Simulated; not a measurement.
# O4Li2Ti2, r2SCAN: a self-consistent calculation at fixed positions

Program: an electronic-structure code (development build), plane waves with its own PAW datasets. The cell is a known structure type with other elements put in, at an estimated volume. It was generated, and needn't be a real material.

## Input

Lengths are in Å, energies in eV and positions fractional. Keys for the starting density, mixing and convergence are left out.

```yaml
crystal:
  lattice:
    - [2.93378158, 0.0, 0.0]
    - [-2.93378158, 5.08145916, 0.0]
    - [0.0, -1.69381608, 4.86472769]
  atoms:
    - { symbol: O, position: [0.2416, 0.2416, 0.7248] }
    - { symbol: O, position: [0.2416, 0.7416, 0.7248] }
    - { symbol: O, position: [0.7584, 0.2584, 0.2752] }
    - { symbol: O, position: [0.7584, 0.7584, 0.2752] }
    - { symbol: Li, position: [0.0, 0.0, 0.0] }
    - { symbol: Li, position: [0.0, 0.5, 0.0] }
    - { symbol: Ti, position: [0.5, 0.0, 0.5] }
    - { symbol: Ti, position: [0.5, 0.5, 0.5] }
kpoints:
  mp_grid: { grid: [7, 4, 4], shift: [0.0, 0.5, 0.5] }
magnetization:
  spin_polarized: true
scf:
  occupations: { method: fermi_dirac, width: 0.0789 }
hamiltonian:
  pseudopotentials: { kind: paw }
  xc: r2scan
basis:
  ecutwfc: 500
```

## Result

- Free energy: -7705.5516 eV per cell, -963.1939 eV per atom (its zero depends on the PAW datasets)
- Energy extrapolated to zero smearing: -7705.5283 eV per cell
- Valence electrons: 54
- k-points at the start of the run: 56
- Spin: collinear
- Total spin moment of the cell: about 1.9 μB

Electrons near each atom are the smooth valence density's integral over a sphere (radii in Å: O 0.95, Li 1.40, Ti 1.40). The spheres may overlap, only waves up to 11 Å⁻¹ are summed, and the values aren't ionic charges. The spin moments are the program's own, from other spheres that don't overlap.

| Atom | Electrons | Spin moment, μB |
|---|---|---|
| O 1 | 5.82 | 0.02 |
| O 2 | 5.82 | 0.02 |
| O 3 | 5.82 | 0.02 |
| O 4 | 5.82 | 0.02 |
| Li 5 | 3.21 | 0.00 |
| Li 6 | 3.21 | 0.00 |
| Ti 7 | 11.85 | 0.61 |
| Ti 8 | 11.85 | 0.61 |

Long-wave Fourier components of the smooth valence density, as the integral over the cell of the density times exp(-iG·r), in electrons:

| h k l | d, Å | Re | Im |
|---|---|---|---|
| 0 0 1 | 4.865 | -17.8 | 0.00 |
| 1 0 0 | 2.503 | -8.22 | 0.00 |
| 1 -2 0 | 2.503 | -8.22 | 0.00 |
| 0 2 -1 | 2.503 | -8.22 | 0.00 |
| 0 0 2 | 2.432 | 0.82 | 0.00 |
| 0 2 0 | 2.399 | 0.13 | 0.00 |
| 1 0 -1 | 2.399 | 0.14 | 0.00 |
| 1 -2 1 | 2.399 | 0.13 | 0.00 |
| 1 0 1 | 2.085 | 26.0 | 0.00 |
| 1 -2 -1 | 2.085 | 25.9 | 0.00 |
| 0 2 -2 | 2.085 | 26.0 | 0.00 |
| 0 2 1 | 1.916 | -3.22 | 0.00 |
| 1 0 -2 | 1.916 | -3.24 | 0.00 |
| 1 -2 2 | 1.916 | -3.23 | 0.00 |

This state isn't known to be the ground state.
